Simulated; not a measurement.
# Co2Ti4, r2SCAN: a self-consistent calculation at fixed positions

Program: an electronic-structure code (development build), plane waves with its own PAW datasets. The cell matches entry 1525181 of the Crystallography Open Database, at 1.028 times its volume per atom.

## Input

Lengths are in Å, energies in eV and positions fractional. Keys for the starting density, mixing and convergence are left out.

```yaml
crystal:
  lattice:
    - [0.0, 3.396559, 3.396559]
    - [3.396559, 0.0, 3.396559]
    - [3.396559, 3.396559, 0.0]
  atoms:
    - { symbol: Co, position: [0.0, 0.0, 0.0] }
    - { symbol: Co, position: [0.25, 0.25, 0.25] }
    - { symbol: Ti, position: [0.625, 0.625, 0.625] }
    - { symbol: Ti, position: [0.125, 0.625, 0.625] }
    - { symbol: Ti, position: [0.625, 0.625, 0.125] }
    - { symbol: Ti, position: [0.625, 0.125, 0.625] }
kpoints:
  mp_grid: { grid: [5, 5, 5], shift: [0.0, 0.0, 0.0] }
magnetization:
  spin_polarized: false
scf:
  occupations: { method: fermi_dirac }
  lower_state_search: "off"
hamiltonian:
  pseudopotentials: { kind: paw }
  xc: r2scan
basis:
  ecutwfc: 500
```

## Result

- Free energy: -20276.7470 eV per cell, -3379.4578 eV per atom (its zero depends on the PAW datasets)
- Energy extrapolated to zero smearing: -20276.5970 eV per cell
- Valence electrons: 82
- k-points at the start of the run: 10
- Spin: not polarised

Electrons near each atom are the smooth valence density's integral over a sphere (radii in Å: Co 1.39, Ti 1.40). The spheres may overlap, only waves up to 11 Å⁻¹ are summed, and the values aren't ionic charges.

| Atom | Electrons |
|---|---|
| Co 1 | 16.65 |
| Co 2 | 16.65 |
| Ti 3 | 11.68 |
| Ti 4 | 11.68 |
| Ti 5 | 11.68 |
| Ti 6 | 11.68 |

Long-wave Fourier components of the smooth valence density, as its integral over the cell times exp(-iG·r), in electrons:

| h k l | d, Å | Re | Im |
|---|---|---|---|
| 0 0 1 | 3.922 | 1.70 | -1.70 |
| 0 1 0 | 3.922 | 1.70 | -1.70 |
| 1 0 0 | 3.922 | 1.70 | -1.70 |
| 1 1 1 | 3.922 | 1.70 | 1.70 |
| 0 1 -1 | 2.402 | 22.1 | 0.00 |
| 1 0 -1 | 2.402 | 22.1 | 0.00 |
| 1 1 2 | 2.402 | 22.1 | 0.00 |
| 1 2 1 | 2.402 | 22.1 | 0.00 |
| 1 -1 0 | 2.402 | 22.1 | 0.00 |
| 2 1 1 | 2.402 | 22.1 | 0.00 |
| 0 1 2 | 2.048 | 16.7 | 16.7 |
| 0 2 1 | 2.048 | 16.7 | 16.7 |
| 1 0 2 | 2.048 | 16.7 | 16.7 |
| 1 1 -1 | 2.048 | 16.7 | -16.7 |

This state isn't known to be the ground state.
